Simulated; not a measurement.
# Cu2S2Fe2O2, a composed functional: a self-consistent calculation at fixed positions

Program: an electronic-structure code (development build), plane waves with its own PAW datasets. The cell matches entry 7129253 of the Crystallography Open Database, at 1.034 times its volume per atom.

## Input

Lengths are in Å, energies in eV and positions fractional. Keys for the starting density, mixing and convergence are left out.

```yaml
crystal:
  lattice:
    - [3.86541173, 0.0, 0.0]
    - [0.0, 3.86541173, 0.0]
    - [0.0, 0.0, 8.74342197]
  atoms:
    - { symbol: Cu, position: [0.75, 0.25, 0.5] }
    - { symbol: Cu, position: [0.25, 0.75, 0.5] }
    - { symbol: S, position: [0.25, 0.25, 0.3442] }
    - { symbol: S, position: [0.75, 0.75, 0.6558] }
    - { symbol: Fe, position: [0.25, 0.75, 0.0] }
    - { symbol: Fe, position: [0.75, 0.25, 0.0] }
    - { symbol: O, position: [0.25, 0.25, 0.9256] }
    - { symbol: O, position: [0.75, 0.75, 0.0744] }
kpoints:
  mp_grid: { grid: [5, 5, 2], shift: [0.5, 0.5, 0.0] }
magnetization:
  spin_polarized: false
scf:
  occupations: { method: fermi_dirac, width: 0.1004 }
  lower_state_search: "off"
hamiltonian:
  pseudopotentials: { kind: paw }
  xc: { exchange: { pbe: 0.3, slater: 0.7 }, correlation: pbe }
basis:
  ecutwfc: 420
```

## Result

- Free energy: -24782.6734 eV per cell, -3097.8342 eV per atom (its zero depends on the PAW datasets)
- Energy extrapolated to zero smearing: -24782.4481 eV per cell
- Valence electrons: 94
- k-points at the start of the run: 12
- Spin: not polarised

Electrons near each atom are the smooth valence density's integral over a sphere (radii in Å: Cu 1.40, S 1.32, Fe 1.40, O 0.95). The spheres may overlap, only waves up to 11 Å⁻¹ are summed, and the values aren't ionic charges.

| Atom | Electrons |
|---|---|
| Cu 1 | 18.66 |
| Cu 2 | 18.66 |
| S 3 | 5.22 |
| S 4 | 5.22 |
| Fe 5 | 15.65 |
| Fe 6 | 15.65 |
| O 7 | 5.52 |
| O 8 | 5.52 |

Long-wave Fourier components of the smooth valence density, as its integral over the cell times exp(-iG·r), in electrons:

| h k l | d, Å | Re | Im |
|---|---|---|---|
| 0 0 1 | 8.743 | -1.92 | 0.00 |
| 0 0 2 | 4.372 | 62.5 | 0.00 |
| 0 1 1 | 3.535 | -1.01 | 0.00 |
| 0 1 -1 | 3.535 | 1.01 | 0.00 |
| 1 0 1 | 3.535 | -1.01 | 0.00 |
| 1 0 -1 | 3.535 | 1.01 | 0.00 |
| 0 0 3 | 2.914 | -0.29 | 0.00 |
| 0 1 2 | 2.896 | 11.3 | 0.00 |
| 0 1 -2 | 2.896 | -11.3 | 0.00 |
| 1 0 2 | 2.896 | 11.3 | 0.00 |
| 1 0 -2 | 2.896 | -11.3 | 0.00 |
| 1 1 0 | 2.733 | 36.7 | 0.00 |
| 1 -1 0 | 2.733 | -36.7 | 0.00 |
| 1 1 1 | 2.609 | -11.0 | 0.00 |

This state isn't known to be the ground state.
